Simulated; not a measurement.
# O8Ba2YCu4, PBE: a self-consistent calculation at fixed positions

Program: an electronic-structure code (development build), plane waves with its own PAW datasets. The cell is disordered. It was generated, and needn't be a real material.

## Input

Lengths are in Å, energies in eV and positions fractional. Keys for the starting density, mixing and convergence are left out.

```yaml
crystal:
  lattice:
    - [6.311404, 0.775561, 0.745185]
    - [-0.71291, 5.374134, -0.714178]
    - [-1.188051, -0.230787, 5.423809]
  atoms:
    - { symbol: O, position: [0.345102, 0.011604, 0.11487] }
    - { symbol: O, position: [0.558122, 0.457807, 0.185073] }
    - { symbol: Ba, position: [0.329331, 0.415891, 0.718588] }
    - { symbol: Ba, position: [0.837972, 0.216057, 0.416571] }
    - { symbol: O, position: [0.44746, 0.240494, 0.31328] }
    - { symbol: O, position: [0.845541, 0.631387, 0.235167] }
    - { symbol: O, position: [0.791437, 0.776585, 0.495694] }
    - { symbol: O, position: [0.590851, 0.791396, 0.28605] }
    - { symbol: "Y", position: [0.608314, 0.935434, 0.830015] }
    - { symbol: O, position: [0.598929, 0.57337, 0.472572] }
    - { symbol: O, position: [0.161378, 0.98615, 0.292102] }
    - { symbol: Cu, position: [0.952004, 0.312797, 0.943882] }
    - { symbol: Cu, position: [0.001439, 0.786788, 0.993195] }
    - { symbol: Cu, position: [0.294149, 0.644058, 0.240078] }
    - { symbol: Cu, position: [0.11288, 0.854755, 0.604793] }
kpoints:
  mp_grid: { grid: [3, 4, 4], shift: [0.5, 0.5, 0.5] }
magnetization:
  spin_polarized: false
scf:
  occupations: { method: fermi_dirac }
  lower_state_search: "off"
hamiltonian:
  pseudopotentials: { kind: paw }
  xc: pbe
basis:
  ecutwfc: 420
```

## Result

- Free energy: -46757.6972 eV per cell, -3117.1798 eV per atom (its zero depends on the PAW datasets)
- Energy extrapolated to zero smearing: -46757.5486 eV per cell
- Valence electrons: 155
- k-points at the start of the run: 24
- Spin: not polarised

Electrons near each atom are the smooth valence density's integral over a sphere (radii in Å: O 0.95, Ba 1.40, Y 1.40, Cu 1.40). The spheres may overlap, only waves up to 11 Å⁻¹ are summed, and the values aren't ionic charges.

| Atom | Electrons |
|---|---|
| O 1 | 5.54 |
| O 2 | 5.60 |
| Ba 3 | 7.55 |
| Ba 4 | 7.60 |
| O 5 | 5.58 |
| O 6 | 5.57 |
| O 7 | 5.69 |
| O 8 | 5.64 |
| Y 9 | 8.91 |
| O 10 | 5.70 |
| O 11 | 5.64 |
| Cu 12 | 18.43 |
| Cu 13 | 18.83 |
| Cu 14 | 18.87 |
| Cu 15 | 18.71 |

Long-wave Fourier components of the smooth valence density, as its integral over the cell times exp(-iG·r), in electrons:

| h k l | d, Å | Re | Im |
|---|---|---|---|
| 1 0 0 | 6.364 | 21.6 | -11.0 |
| 0 0 1 | 5.471 | 8.91 | -19.9 |
| 0 1 0 | 5.410 | 0.07 | 31.4 |
| 1 0 -1 | 4.386 | 24.4 | -17.2 |
| 1 -1 0 | 4.205 | -2.12 | -11.7 |
| 0 1 -1 | 4.157 | -14.5 | -21.6 |
| 1 1 0 | 4.043 | 23.7 | 4.12 |
| 1 0 1 | 3.946 | 10.3 | 21.7 |
| 0 1 1 | 3.597 | 5.58 | 4.89 |
| 1 1 -1 | 3.564 | -8.47 | 7.19 |
| 1 -1 1 | 3.402 | -16.4 | 6.64 |
| 1 -1 -1 | 3.269 | -15.2 | 7.47 |
| 2 0 0 | 3.182 | 15.2 | 0.62 |
| 1 1 1 | 3.009 | -15.1 | -8.27 |

This state isn't known to be the ground state.
